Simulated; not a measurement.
# Rh2Pb4, RPBE with spin-orbit coupling: a self-consistent calculation at fixed positions

Program: an electronic-structure code (development build), plane waves with its own PAW datasets. The cell is a known structure type with other elements put in, at an estimated volume. It was generated, and needn't be a real material.

## Input

Lengths are in Å, energies in eV and positions fractional. Keys for the starting density, mixing and convergence are left out.

```yaml
crystal:
  lattice:
    - [-3.39893937, 3.39893937, 2.89343106]
    - [3.39893937, -3.39893937, 2.89343106]
    - [3.39893937, 3.39893937, -2.89343106]
  atoms:
    - { symbol: Rh, position: [0.25, 0.25, 0.0], spin: 1, spin_axis: [0.60582, 0.60582, -0.51572] }
    - { symbol: Rh, position: [0.75, 0.75, 0.0], spin: 1, spin_axis: [0.60582, 0.60582, -0.51572] }
    - { symbol: Pb, position: [0.6636, 0.1636, 0.8272] }
    - { symbol: Pb, position: [0.1636, 0.3364, 0.5] }
    - { symbol: Pb, position: [0.3364, 0.8364, 0.1728] }
    - { symbol: Pb, position: [0.8364, 0.6636, 0.5] }
kpoints:
  mp_grid: { grid: [4, 4, 4], shift: [0.5, 0.5, 0.5] }
magnetization:
  noncollinear: true
  spin_orbit: true
scf:
  occupations: { method: fermi_dirac }
hamiltonian:
  pseudopotentials: { kind: paw_fr }
  xc: rpbe
basis:
  ecutwfc: 420
```

## Result

- Free energy: -60665.5136 eV per cell, -10110.9189 eV per atom (its zero depends on the PAW datasets)
- Energy extrapolated to zero smearing: -60665.4603 eV per cell
- Valence electrons: 90
- k-points at the start of the run: 20
- Spin: spinor wavefunctions, with every site's spin moment under 0.01 μB

Electrons near each atom are the smooth valence density's integral over a sphere (radii in Å: Rh 1.40, Pb 1.40). The spheres may overlap, only waves up to 11 Å⁻¹ are summed, and the values aren't ionic charges.

| Atom | Electrons |
|---|---|
| Rh 1 | 16.19 |
| Rh 2 | 16.19 |
| Pb 3 | 12.09 |
| Pb 4 | 12.09 |
| Pb 5 | 12.09 |
| Pb 6 | 12.09 |

Long-wave Fourier components of the smooth valence density, as its integral over the cell times exp(-iG·r), in electrons:

| h k l | d, Å | Re | Im |
|---|---|---|---|
| 0 0 1 | 4.807 | 16.8 | 0.00 |
| 1 -1 0 | 4.807 | 16.8 | 0.00 |
| 1 -1 1 | 3.399 | 7.94 | 0.00 |
| 1 -1 -1 | 3.399 | 7.94 | 0.00 |
| 1 1 -1 | 2.893 | 7.99 | 0.00 |
| 0 1 -2 | 2.691 | -20.1 | 0.00 |
| 1 0 1 | 2.691 | -20.1 | 0.00 |
| 1 0 -2 | 2.691 | 20.1 | 0.00 |
| 1 -2 0 | 2.691 | -20.1 | 0.00 |
| 1 -2 1 | 2.691 | 20.1 | 0.00 |
| 2 -1 -1 | 2.691 | -20.1 | 0.00 |
| 0 1 1 | 2.691 | 20.1 | 0.00 |
| 2 -1 0 | 2.691 | 20.1 | 0.00 |
| 0 2 -1 | 2.479 | -24.2 | 0.00 |

This state isn't known to be the ground state.
